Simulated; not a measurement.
# In3Tm, PBE: a self-consistent calculation at fixed positions

Program: an electronic-structure code (development build), plane waves with its own PAW datasets. The cell is a known structure type with other elements put in, at an estimated volume. It was generated, and needn't be a real material.

## Input

Lengths are in Å, energies in eV and positions fractional. Keys for the starting density, mixing and convergence are left out.

```yaml
crystal:
  lattice:
    - [4.696908, 0.0, 0.0]
    - [0.0, 4.696908, 0.0]
    - [0.0, 0.0, 4.696908]
  atoms:
    - { symbol: In, position: [0.0, 0.5, 0.5] }
    - { symbol: In, position: [0.5, 0.0, 0.5] }
    - { symbol: In, position: [0.5, 0.5, 0.0] }
    - { symbol: Tm, position: [0.0, 0.0, 0.0] }
kpoints:
  mp_grid: { grid: [4, 4, 4], shift: [0.5, 0.5, 0.5] }
magnetization:
  spin_polarized: false
scf:
  occupations: { method: fermi_dirac, width: 0.0398 }
  lower_state_search: "off"
hamiltonian:
  pseudopotentials: { kind: paw }
  xc: pbe
basis:
  ecutwfc: 420
```

## Result

- Free energy: -29706.3142 eV per cell, -7426.5786 eV per atom (its zero depends on the PAW datasets)
- Energy extrapolated to zero smearing: -29706.2751 eV per cell
- Valence electrons: 62
- k-points at the start of the run: 4
- Spin: not polarised

Electrons near each atom are the smooth valence density's integral over a sphere (radii in Å: In 1.40, Tm 1.40). The spheres may overlap, only waves up to 11 Å⁻¹ are summed, and the values aren't ionic charges.

| Atom | Electrons |
|---|---|
| In 1 | 11.41 |
| In 2 | 11.41 |
| In 3 | 11.41 |
| Tm 4 | 20.87 |

Long-wave Fourier components of the smooth valence density, as its integral over the cell times exp(-iG·r), in electrons:

| h k l | d, Å | Re | Im |
|---|---|---|---|
| 0 0 1 | 4.697 | 9.08 | 0.00 |
| 0 1 0 | 4.697 | 9.08 | 0.00 |
| 1 0 0 | 4.697 | 9.08 | 0.00 |
| 0 1 1 | 3.321 | 8.39 | 0.00 |
| 0 1 -1 | 3.321 | 8.39 | 0.00 |
| 1 0 1 | 3.321 | 8.39 | 0.00 |
| 1 0 -1 | 3.321 | 8.39 | 0.00 |
| 1 1 0 | 3.321 | 8.39 | 0.00 |
| 1 -1 0 | 3.321 | 8.39 | 0.00 |
| 1 1 1 | 2.712 | 35.3 | 0.00 |
| 1 1 -1 | 2.712 | 35.3 | 0.00 |
| 1 -1 1 | 2.712 | 35.3 | 0.00 |
| 1 -1 -1 | 2.712 | 35.3 | 0.00 |
| 0 0 2 | 2.349 | 31.0 | 0.00 |

This state isn't known to be the ground state.
